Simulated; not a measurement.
# NF3, r2SCAN: a self-consistent calculation at fixed positions

Program: an electronic-structure code (development build), plane waves with its own PAW datasets. The system is an isolated atom, molecule or cluster in a periodic box.

## Input

Lengths are in Å, energies in eV and positions fractional. Keys for the starting density, mixing and convergence are left out.

```yaml
crystal:
  lattice:
    - [13.312018, 0.0, 0.0]
    - [0.0, 13.312018, 0.0]
    - [0.0, 0.0, 13.312018]
  atoms:
    - { symbol: "N", position: [0.5, 0.5, 0.5] }
    - { symbol: F, position: [0.58914208, 0.5, 0.536621065] }
    - { symbol: F, position: [0.45542896, 0.577199306, 0.536621065] }
    - { symbol: F, position: [0.45542896, 0.422800694, 0.536621065] }
kpoints:
  mp_grid: { grid: [1, 1, 1], shift: [0.0, 0.0, 0.0] }
magnetization:
  spin_polarized: false
scf:
  occupations: { method: cold, width: 0.1107 }
  lower_state_search: "off"
hamiltonian:
  pseudopotentials: { kind: paw }
  xc: r2scan
basis:
  ecutwfc: 500
```

## Result

- Free energy: -2806.6819 eV per cell, -701.6705 eV per atom (its zero depends on the PAW datasets)
- Energy extrapolated to zero smearing: -2806.6819 eV per cell
- Valence electrons: 26
- k-points at the start of the run: 1
- Spin: not polarised

Electrons near each atom are the smooth valence density's integral over a sphere (radii in Å: N 1.02, F 0.96). The spheres may overlap, only waves up to 11 Å⁻¹ are summed, and the values aren't ionic charges.

| Atom | Electrons |
|---|---|
| N 1 | 6.62 |
| F 2 | 6.97 |
| F 3 | 6.97 |
| F 4 | 6.97 |

Long-wave Fourier components of the smooth valence density, as its integral over the cell times exp(-iG·r), in electrons:

| h k l | d, Å | Re | Im |
|---|---|---|---|
| 0 0 1 | 13.312 | -25.0 | 4.70 |
| 0 1 0 | 13.312 | -24.0 | 0.00 |
| 1 0 0 | 13.312 | -24.0 | -0.15 |
| 0 1 1 | 9.413 | 23.0 | -4.26 |
| 0 1 -1 | 9.413 | 23.0 | 4.26 |
| 1 0 1 | 9.413 | 23.1 | -4.12 |
| 1 0 -1 | 9.413 | 23.0 | 4.41 |
| 1 1 0 | 9.413 | 22.0 | -0.29 |
| 1 -1 0 | 9.413 | 22.0 | -0.29 |
| 1 1 1 | 7.686 | -21.1 | 4.14 |
| 1 1 -1 | 7.686 | -21.3 | -3.58 |
| 1 -1 1 | 7.686 | -21.1 | 4.14 |
| 1 -1 -1 | 7.686 | -21.3 | -3.58 |
| 0 0 2 | 6.656 | 22.2 | -8.74 |

This state isn't known to be the ground state.
